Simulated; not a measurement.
# Cu2As2O7, PBE: a self-consistent calculation at fixed positions

Program: an electronic-structure code (development build), plane waves with its own PAW datasets. The cell is a slab in vacuum. It was generated, and needn't be a real material.

## Input

Lengths are in Å, energies in eV and positions fractional. Keys for the starting density, mixing and convergence are left out.

```yaml
crystal:
  lattice:
    - [4.78237, 0.0, 0.0]
    - [-0.27332, -8.07224, 0.0]
    - [0.0, 0.0, 10.743101]
  atoms:
    - { symbol: Cu, position: [0.758173, 0.258922, 0.276675], spin: 1.0 }
    - { symbol: Cu, position: [0.702633, 0.87374, 0.2804], spin: -1.0 }
    - { symbol: As, position: [0.187909, 0.046158, 0.092338], spin: 0.0 }
    - { symbol: As, position: [0.048562, 0.542996, 0.142597], spin: 0.0 }
    - { symbol: O, position: [0.243082, 0.563139, 0.263378], spin: 0.0 }
    - { symbol: O, position: [0.934258, 0.053054, 0.206679], spin: 0.0 }
    - { symbol: O, position: [0.295937, 0.55099, 0.03501], spin: 0.0 }
    - { symbol: O, position: [0.378591, 0.887166, 0.12446], spin: 0.0 }
    - { symbol: O, position: [0.829027, 0.396699, 0.147853], spin: 0.0 }
    - { symbol: O, position: [0.810964, 0.734591, 0.132656], spin: 0.0 }
    - { symbol: O, position: [0.378258, 0.204479, 0.103398], spin: 0.0 }
kpoints:
  mp_grid: { grid: [4, 3, 1], shift: [0.0, 0.0, 0.0] }
magnetization:
  spin_polarized: true
scf:
  occupations: { method: cold, width: 0.0531 }
hamiltonian:
  pseudopotentials: { kind: paw }
  xc: pbe
basis:
  ecutwfc: 420
```

## Result

- Free energy: -26917.4759 eV per cell, -2447.0433 eV per atom (its zero depends on the PAW datasets)
- Energy extrapolated to zero smearing: -26917.4770 eV per cell
- Valence electrons: 110
- k-points at the start of the run: 7
- Spin: collinear
- Total spin moment of the cell: about -2.0 μB

Electrons near each atom are the smooth valence density's integral over a sphere (radii in Å: Cu 1.40, As 1.40, O 0.95). The spheres may overlap, only waves up to 11 Å⁻¹ are summed, and the values aren't ionic charges. The spin moments are the program's own, from other spheres that don't overlap.

| Atom | Electrons | Spin moment, μB |
|---|---|---|
| Cu 1 | 18.52 | -0.22 |
| Cu 2 | 18.26 | -0.24 |
| As 3 | 16.59 | 0.01 |
| As 4 | 17.26 | 0.01 |
| O 5 | 5.73 | -0.27 |
| O 6 | 5.73 | -0.09 |
| O 7 | 5.59 | -0.43 |
| O 8 | 5.69 | -0.03 |
| O 9 | 5.95 | -0.07 |
| O 10 | 5.45 | -0.47 |
| O 11 | 5.82 | 0.02 |

Long-wave Fourier components of the smooth valence density, as its integral over the cell times exp(-iG·r), in electrons:

| h k l | d, Å | Re | Im |
|---|---|---|---|
| 0 0 1 | 10.743 | 37.8 | -85.0 |
| 0 1 0 | 8.072 | 6.81 | -2.69 |
| 0 1 1 | 6.454 | -4.41 | -6.21 |
| 0 1 -1 | 6.454 | 1.18 | 7.52 |
| 0 0 2 | 5.372 | -35.7 | -38.1 |
| 1 0 0 | 4.780 | 12.5 | 11.4 |
| 0 1 2 | 4.472 | -4.04 | 4.96 |
| 0 1 -2 | 4.472 | -6.21 | 0.28 |
| 1 0 1 | 4.367 | 29.0 | -30.7 |
| 1 0 -1 | 4.367 | -12.7 | -9.83 |
| 1 -1 0 | 4.175 | -14.3 | 9.61 |
| 1 1 0 | 4.053 | -5.88 | 3.85 |
| 0 2 0 | 4.036 | 7.67 | 2.11 |
| 1 -1 1 | 3.892 | 11.5 | 3.43 |

This state isn't known to be the ground state.
